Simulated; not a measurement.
# I3Ge, r2SCAN: a self-consistent calculation at fixed positions

Program: an electronic-structure code (development build), plane waves with its own PAW datasets. The system is an isolated atom, molecule or cluster in a periodic box.

## Input

Lengths are in Å, energies in eV and positions fractional. Keys for the starting density, mixing and convergence are left out.

```yaml
crystal:
  lattice:
    - [15.595074, 0.0, 0.0]
    - [0.0, 15.595074, 0.0]
    - [0.0, 0.0, 15.595074]
  atoms:
    - { symbol: I, position: [0.370982381, 0.574488238, 0.587537197] }
    - { symbol: I, position: [0.5, 0.351023276, 0.587537197] }
    - { symbol: I, position: [0.629017619, 0.574488238, 0.587537197] }
    - { symbol: Ge, position: [0.5, 0.5, 0.5] }
kpoints:
  mp_grid: { grid: [1, 1, 1], shift: [0.0, 0.0, 0.0] }
magnetization:
  spin_polarized: false
scf:
  occupations: { method: gaussian, width: 0.017 }
  lower_state_search: "off"
hamiltonian:
  pseudopotentials: { kind: paw }
  xc: r2scan
basis:
  ecutwfc: 500
```

## Result

- Free energy: -26886.4341 eV per cell, -6721.6085 eV per atom (its zero depends on the PAW datasets)
- Energy extrapolated to zero smearing: -26886.4284 eV per cell
- Valence electrons: 65
- k-points at the start of the run: 1
- Spin: not polarised

Electrons near each atom are the smooth valence density's integral over a sphere (radii in Å: I 1.40, Ge 1.40). The spheres may overlap, only waves up to 11 Å⁻¹ are summed, and the values aren't ionic charges.

| Atom | Electrons |
|---|---|
| I 1 | 15.03 |
| I 2 | 15.03 |
| I 3 | 15.03 |
| Ge 4 | 12.54 |

Long-wave Fourier components of the smooth valence density, as its integral over the cell times exp(-iG·r), in electrons:

| h k l | d, Å | Re | Im |
|---|---|---|---|
| 0 0 1 | 15.595 | -56.2 | 26.1 |
| 0 1 0 | 15.595 | -53.2 | 1.60 |
| 1 0 0 | 15.595 | -53.2 | 0.00 |
| 0 1 1 | 11.027 | 45.5 | -21.6 |
| 0 1 -1 | 11.027 | 47.2 | 18.9 |
| 1 0 1 | 11.027 | 46.3 | -20.3 |
| 1 0 -1 | 11.027 | 46.3 | 20.3 |
| 1 1 0 | 11.027 | 43.0 | 2.97 |
| 1 -1 0 | 11.027 | 43.0 | -2.97 |
| 1 1 1 | 9.004 | -39.3 | 12.7 |
| 1 1 -1 | 9.004 | -36.3 | -17.7 |
| 1 -1 1 | 9.004 | -36.3 | 17.7 |
| 1 -1 -1 | 9.004 | -39.3 | -12.7 |
| 0 0 2 | 7.798 | 34.2 | -41.7 |

This state isn't known to be the ground state.
